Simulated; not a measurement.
# Fe4O6, r2SCAN: a self-consistent calculation at fixed positions

Program: an electronic-structure code (development build), plane waves with its own PAW datasets. The cell is strained, with displaced atoms. It was generated, and needn't be a real material.

## Input

Lengths are in Å, energies in eV and positions fractional. Keys for the starting density, mixing and convergence are left out.

```yaml
crystal:
  lattice:
    - [4.924461, 0.028904, 0.023562]
    - [-2.437199, 4.340239, 0.046436]
    - [0.004782, -2.84187, 4.47563]
  atoms:
    - { symbol: Fe, position: [0.314929, 0.690984, 0.042109], spin: 4.0 }
    - { symbol: Fe, position: [0.101729, 0.288075, 0.433917], spin: 4.0 }
    - { symbol: Fe, position: [0.663427, 0.285133, 0.907078], spin: 4.0 }
    - { symbol: Fe, position: [0.810955, 0.667096, 0.556255], spin: 4.0 }
    - { symbol: O, position: [0.571503, 0.531205, 0.738397], spin: 0.0 }
    - { symbol: O, position: [0.21827, 0.798516, 0.740283], spin: 0.0 }
    - { symbol: O, position: [0.936069, 0.189395, 0.75559], spin: 0.0 }
    - { symbol: O, position: [0.428178, 0.450253, 0.199327], spin: 0.0 }
    - { symbol: O, position: [0.746953, 0.197006, 0.249374], spin: 0.0 }
    - { symbol: O, position: [0.052454, 0.847838, 0.272671], spin: 0.0 }
kpoints:
  mp_grid: { grid: [4, 5, 4], shift: [0.5, 0.0, 0.0] }
magnetization:
  spin_polarized: true
scf:
  occupations: { method: fermi_dirac }
hamiltonian:
  pseudopotentials: { kind: paw }
  xc: r2scan
basis:
  ecutwfc: 500
```

## Result

- Free energy: -21353.9962 eV per cell, -2135.3996 eV per atom (its zero depends on the PAW datasets)
- Energy extrapolated to zero smearing: -21353.9897 eV per cell
- Valence electrons: 100
- k-points at the start of the run: 40
- Spin: collinear
- Total spin moment of the cell: about 0.0 μB

Electrons near each atom are the smooth valence density's integral over a sphere (radii in Å: Fe 1.40, O 0.95). The spheres may overlap, only waves up to 11 Å⁻¹ are summed, and the values aren't ionic charges. The spin moments are the program's own, from other spheres that don't overlap.

| Atom | Electrons | Spin moment, μB |
|---|---|---|
| Fe 1 | 15.80 | 3.68 |
| Fe 2 | 16.46 | -3.44 |
| Fe 3 | 16.20 | 3.39 |
| Fe 4 | 16.93 | -3.21 |
| O 5 | 5.92 | -0.10 |
| O 6 | 5.78 | -0.02 |
| O 7 | 5.88 | 0.11 |
| O 8 | 5.72 | 0.01 |
| O 9 | 5.83 | -0.13 |
| O 10 | 5.76 | 0.06 |

Long-wave Fourier components of the smooth valence density, as its integral over the cell times exp(-iG·r), in electrons:

| h k l | d, Å | Re | Im |
|---|---|---|---|
| 0 0 1 | 4.513 | -0.28 | 3.32 |
| 1 0 0 | 4.130 | 4.68 | 3.87 |
| 0 1 -1 | 4.112 | 2.56 | 3.26 |
| 1 -1 0 | 4.074 | -3.39 | 0.55 |
| 0 1 0 | 3.707 | -18.1 | -2.88 |
| 1 -1 1 | 3.600 | -15.0 | -1.67 |
| 1 0 -1 | 3.599 | -11.3 | -2.50 |
| 1 0 1 | 2.689 | -32.9 | -8.69 |
| 1 -1 -1 | 2.658 | -31.6 | 3.50 |
| 0 1 -2 | 2.638 | -35.6 | 0.33 |
| 1 1 -1 | 2.513 | 26.3 | 7.56 |
| 1 -2 1 | 2.488 | 28.9 | 0.51 |
| 2 -1 0 | 2.462 | 25.2 | 8.24 |
| 0 1 1 | 2.328 | -1.19 | -1.77 |

This state isn't known to be the ground state.
